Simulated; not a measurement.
# Bi4Pd2N8, r2SCAN: a self-consistent calculation at fixed positions

Program: an electronic-structure code (development build), plane waves with its own PAW datasets. The cell is a known structure type with other elements put in, then strained and with its atoms displaced. It was generated, and needn't be a real material.

## Input

Lengths are in Å, energies in eV and positions fractional. Keys for the starting density, mixing and convergence are left out.

```yaml
crystal:
  lattice:
    - [0.037259, -0.217975, 6.267528]
    - [4.676387, -4.656427, 3.319996]
    - [4.39362, 4.41092, -3.265623]
  atoms:
    - { symbol: Bi, position: [0.326978, 0.864909, 0.500033] }
    - { symbol: Bi, position: [0.177343, 0.516676, 0.860006] }
    - { symbol: Bi, position: [0.689343, 0.132599, 0.496127] }
    - { symbol: Bi, position: [0.835197, 0.50636, 0.15366] }
    - { symbol: Pd, position: [0.183372, 0.989943, 0.016011] }
    - { symbol: Pd, position: [0.659677, 0.981968, 0.99815] }
    - { symbol: "N", position: [0.262811, 0.111613, 0.328323] }
    - { symbol: "N", position: [0.381197, 0.654309, 0.104006] }
    - { symbol: "N", position: [0.089725, 0.876007, 0.715774] }
    - { symbol: "N", position: [0.94634, 0.295329, 0.86739] }
    - { symbol: "N", position: [0.735558, 0.70564, 0.893176] }
    - { symbol: "N", position: [0.865862, 0.873606, 0.32974] }
    - { symbol: "N", position: [0.567326, 0.304522, 0.12893] }
    - { symbol: "N", position: [0.441538, 0.121581, 0.688431] }
kpoints:
  mp_grid: { grid: [4, 3, 3], shift: [0.0, 0.0, 0.0] }
magnetization:
  spin_polarized: false
scf:
  occupations: { method: methfessel_paxton, width: 0.021 }
  lower_state_search: "off"
hamiltonian:
  pseudopotentials: { kind: paw }
  xc: r2scan
basis:
  ecutwfc: 500
```

## Result

- Free energy: -66673.2893 eV per cell, -4762.3778 eV per atom (its zero depends on the PAW datasets)
- Energy extrapolated to zero smearing: -66673.2892 eV per cell
- Valence electrons: 136
- k-points at the start of the run: 19
- Spin: not polarised

Electrons near each atom are the smooth valence density's integral over a sphere (radii in Å: Bi 1.40, Pd 1.40, N 1.02). The spheres may overlap, only waves up to 11 Å⁻¹ are summed, and the values aren't ionic charges.

| Atom | Electrons |
|---|---|
| Bi 1 | 12.73 |
| Bi 2 | 12.86 |
| Bi 3 | 12.75 |
| Bi 4 | 12.64 |
| Pd 5 | 17.35 |
| Pd 6 | 17.44 |
| N 7 | 4.66 |
| N 8 | 4.73 |
| N 9 | 4.62 |
| N 10 | 4.48 |
| N 11 | 4.71 |
| N 12 | 4.65 |
| N 13 | 4.52 |
| N 14 | 4.56 |

Long-wave Fourier components of the smooth valence density, as its integral over the cell times exp(-iG·r), in electrons:

| h k l | d, Å | Re | Im |
|---|---|---|---|
| 0 1 0 | 6.499 | 30.6 | 4.61 |
| 0 0 1 | 6.156 | 28.5 | -1.51 |
| 1 1 -1 | 5.281 | -0.19 | -1.46 |
| 1 1 0 | 5.169 | -3.29 | -0.82 |
| 1 0 -1 | 5.126 | -2.47 | -1.33 |
| 1 0 0 | 4.942 | -1.91 | -1.36 |
| 0 1 1 | 4.530 | -8.65 | 4.48 |
| 0 1 -1 | 4.412 | -6.73 | 3.86 |
| 1 2 -1 | 3.514 | -20.9 | -8.40 |
| 1 2 0 | 3.508 | 15.0 | 2.90 |
| 1 1 -2 | 3.389 | 18.4 | 7.46 |
| 1 -1 -1 | 3.379 | 20.1 | 9.19 |
| 1 0 -2 | 3.372 | -19.0 | -8.53 |
| 1 1 1 | 3.301 | -19.0 | -5.92 |

This state isn't known to be the ground state.
